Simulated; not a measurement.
# Li2Cl8Gd2, PBE: a self-consistent calculation at fixed positions

Program: an electronic-structure code (development build), plane waves with its own PAW datasets. The cell is disordered. It was generated, and needn't be a real material.

## Input

Lengths are in Å, energies in eV and positions fractional. Keys for the starting density, mixing and convergence are left out.

```yaml
crystal:
  lattice:
    - [6.571096, -0.173032, 0.134863]
    - [0.386454, 6.694164, 0.153553]
    - [-0.108197, 0.605438, 6.991121]
  atoms:
    - { symbol: Li, position: [0.43228, 0.904752, 0.920686] }
    - { symbol: Li, position: [0.413194, 0.453121, 0.000418] }
    - { symbol: Cl, position: [0.830812, 0.4187, 0.04958] }
    - { symbol: Cl, position: [0.147103, 0.351409, 0.296509] }
    - { symbol: Cl, position: [0.907793, 0.068606, 0.934528] }
    - { symbol: Cl, position: [0.99329, 0.696724, 0.215277] }
    - { symbol: Cl, position: [0.657449, 0.874755, 0.238221] }
    - { symbol: Cl, position: [0.256591, 0.201654, 0.669041] }
    - { symbol: Cl, position: [0.787466, 0.729067, 0.783825] }
    - { symbol: Cl, position: [0.19458, 0.009446, 0.211567] }
    - { symbol: Gd, position: [0.728145, 0.220043, 0.509785] }
    - { symbol: Gd, position: [0.343787, 0.668746, 0.541783] }
kpoints:
  mp_grid: { grid: [3, 3, 3], shift: [0.5, 0.0, 0.0] }
magnetization:
  spin_polarized: false
scf:
  occupations: { method: fermi_dirac }
  lower_state_search: "off"
hamiltonian:
  pseudopotentials: { kind: paw }
  xc: pbe
basis:
  ecutwfc: 420
```

## Result

- Free energy: -27703.0071 eV per cell, -2308.5839 eV per atom (its zero depends on the PAW datasets)
- Energy extrapolated to zero smearing: -27702.0079 eV per cell
- Valence electrons: 98
- k-points at the start of the run: 14
- Spin: not polarised

Electrons near each atom are the smooth valence density's integral over a sphere (radii in Å: Li 1.40, Cl 1.28, Gd 1.40). The spheres may overlap, only waves up to 11 Å⁻¹ are summed, and the values aren't ionic charges.

| Atom | Electrons |
|---|---|
| Li 1 | 2.39 |
| Li 2 | 2.27 |
| Cl 3 | 6.16 |
| Cl 4 | 6.23 |
| Cl 5 | 6.16 |
| Cl 6 | 6.17 |
| Cl 7 | 6.19 |
| Cl 8 | 6.17 |
| Cl 9 | 6.13 |
| Cl 10 | 6.19 |
| Gd 11 | 15.66 |
| Gd 12 | 15.71 |

Long-wave Fourier components of the smooth valence density, as its integral over the cell times exp(-iG·r), in electrons:

| h k l | d, Å | Re | Im |
|---|---|---|---|
| 0 0 1 | 6.977 | -14.6 | -5.86 |
| 0 1 0 | 6.665 | 1.19 | -1.48 |
| 1 0 0 | 6.571 | 2.64 | 3.56 |
| 0 1 1 | 5.102 | 5.72 | 3.11 |
| 1 0 -1 | 4.785 | 15.2 | 15.0 |
| 1 0 1 | 4.782 | 11.2 | -1.21 |
| 1 1 0 | 4.755 | 10.9 | -1.53 |
| 1 -1 0 | 4.607 | -8.52 | 12.3 |
| 0 1 -1 | 4.579 | 3.83 | 4.61 |
| 1 1 1 | 4.077 | -16.9 | -0.12 |
| 1 -1 -1 | 3.985 | 17.5 | -16.9 |
| 1 1 -1 | 3.796 | -17.3 | -12.4 |
| 1 -1 1 | 3.718 | 12.8 | -7.06 |
| 0 0 2 | 3.489 | 9.74 | -8.84 |

This state isn't known to be the ground state.
